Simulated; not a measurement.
# Sb2Au2Eu2, PBE: a self-consistent calculation at fixed positions

Program: an electronic-structure code (development build), plane waves with its own PAW datasets. The cell matches entry 7209387 of the Crystallography Open Database, at 1.012 times its volume per atom.

## Input

Lengths are in Å, energies in eV and positions fractional. Keys for the starting density, mixing and convergence are left out.

```yaml
crystal:
  lattice:
    - [4.68709547, 0.0, 0.0]
    - [-2.34354774, 4.05914113, 0.0]
    - [0.0, 0.0, 8.51888888]
  atoms:
    - { symbol: Sb, position: [0.3333, 0.6667, 0.25] }
    - { symbol: Sb, position: [0.6666, 0.3333, 0.75] }
    - { symbol: Au, position: [0.3333, 0.6667, 0.75] }
    - { symbol: Au, position: [0.6666, 0.3333, 0.25] }
    - { symbol: Eu, position: [0.0, 0.0, 0.0] }
    - { symbol: Eu, position: [0.0, 0.0, 0.5] }
kpoints:
  mp_grid: { grid: [5, 5, 2], shift: [0.0, 0.0, 0.0] }
magnetization:
  spin_polarized: true
scf:
  occupations: { method: fermi_dirac }
hamiltonian:
  pseudopotentials: { kind: paw }
  xc: pbe
basis:
  ecutwfc: 420
```

## Result

- Free energy: -56805.8621 eV per cell, -9467.6437 eV per atom (its zero depends on the PAW datasets)
- Energy extrapolated to zero smearing: -56805.7855 eV per cell
- Valence electrons: 102
- k-points at the start of the run: 18
- Spin: collinear
- Total spin moment of the cell: about 13.9 μB

Electrons near each atom are the smooth valence density's integral over a sphere (radii in Å: Sb 1.40, Au 1.40, Eu 1.40). The spheres may overlap, only waves up to 11 Å⁻¹ are summed, and the values aren't ionic charges. The spin moments are the program's own, from other spheres that don't overlap.

| Atom | Electrons | Spin moment, μB |
|---|---|---|
| Sb 1 | 13.24 | -0.03 |
| Sb 2 | 13.24 | -0.03 |
| Au 3 | 17.92 | 0.00 |
| Au 4 | 17.92 | 0.00 |
| Eu 5 | 14.74 | 6.83 |
| Eu 6 | 14.74 | 6.83 |

Long-wave Fourier components of the smooth valence density, as its integral over the cell times exp(-iG·r), in electrons:

| h k l | d, Å | Re | Im |
|---|---|---|---|
| 0 0 2 | 4.259 | -27.3 | 0.00 |
| 1 0 0 | 4.059 | -1.40 | -0.01 |
| 1 -1 0 | 4.059 | -1.40 | -0.01 |
| 0 1 0 | 4.059 | -1.39 | 0.00 |
| 1 0 1 | 3.664 | 5.70 | 0.00 |
| 1 0 -1 | 3.664 | -5.70 | 0.00 |
| 1 -1 1 | 3.664 | -5.70 | 0.00 |
| 1 -1 -1 | 3.664 | 5.70 | 0.00 |
| 0 1 1 | 3.664 | -5.71 | 0.00 |
| 0 1 -1 | 3.664 | 5.71 | 0.00 |
| 1 0 2 | 2.938 | 39.3 | 0.01 |
| 1 0 -2 | 2.938 | 39.3 | 0.01 |
| 1 -1 2 | 2.938 | 39.3 | 0.01 |
| 1 -1 -2 | 2.938 | 39.3 | 0.01 |

This state isn't known to be the ground state.
